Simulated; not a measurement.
# GeLuAu, r2SCANh: a self-consistent calculation at fixed positions

Program: an electronic-structure code (development build), plane waves with its own PAW datasets. The cell is a known structure type with other elements put in, at an estimated volume. It was generated, and needn't be a real material.

## Input

Lengths are in Å, energies in eV and positions fractional. Keys for the starting density, mixing and convergence are left out.

```yaml
crystal:
  lattice:
    - [0.0, 3.183398, 3.183398]
    - [3.183398, 0.0, 3.183398]
    - [3.183398, 3.183398, 0.0]
  atoms:
    - { symbol: Ge, position: [0.0, 0.0, 0.0] }
    - { symbol: Lu, position: [0.5, 0.5, 0.5] }
    - { symbol: Au, position: [0.25, 0.25, 0.25] }
kpoints:
  mp_grid: { grid: [3, 3, 3], shift: [0, 0, 0] }
magnetization:
  spin_polarized: false
scf:
  occupations: { method: fermi_dirac }
hamiltonian:
  pseudopotentials: { kind: paw }
  xc: r2scanh
basis:
  ecutwfc: 500
```

## Result

The hybrid ran on the mesh above. Its free energy and density were then corrected to a 5×5×5 mesh, by adding the change that an r2SCAN run showed between the two meshes.

- Free energy: -32208.9897 eV per cell, -10736.3299 eV per atom (its zero depends on the PAW datasets)
- Valence electrons: 58
- k-points at the start of the run: 4
- Spin: not polarised

Electrons near each atom are the smooth valence density's integral over a sphere (radii in Å: Ge 1.40, Lu 1.40, Au 1.40). The spheres may overlap, only waves up to 11 Å⁻¹ are summed, and the values aren't ionic charges.

| Atom | Electrons |
|---|---|
| Ge 1 | 12.97 |
| Lu 2 | 22.98 |
| Au 3 | 18.16 |

Long-wave Fourier components of the smooth valence density, as the integral over the cell of the density times exp(-iG·r), in electrons:

| h k l | d, Å | Re | Im |
|---|---|---|---|
| 0 0 1 | 3.676 | -8.28 | -13.7 |
| 0 1 0 | 3.676 | -8.28 | -13.7 |
| 1 0 0 | 3.676 | -8.28 | -13.7 |
| 1 1 1 | 3.676 | -8.28 | 13.7 |
| 0 1 1 | 3.183 | 15.4 | 0.00 |
| 1 0 1 | 3.183 | 15.4 | 0.00 |
| 1 1 0 | 3.183 | 15.4 | 0.00 |
| 0 1 -1 | 2.251 | 30.4 | 0.00 |
| 1 0 -1 | 2.251 | 30.4 | 0.00 |
| 1 1 2 | 2.251 | 30.4 | 0.00 |
| 1 2 1 | 2.251 | 30.4 | 0.00 |
| 1 -1 0 | 2.251 | 30.4 | 0.00 |
| 2 1 1 | 2.251 | 30.4 | 0.00 |
| 0 1 2 | 1.920 | -5.03 | 6.41 |

This state isn't known to be the ground state.
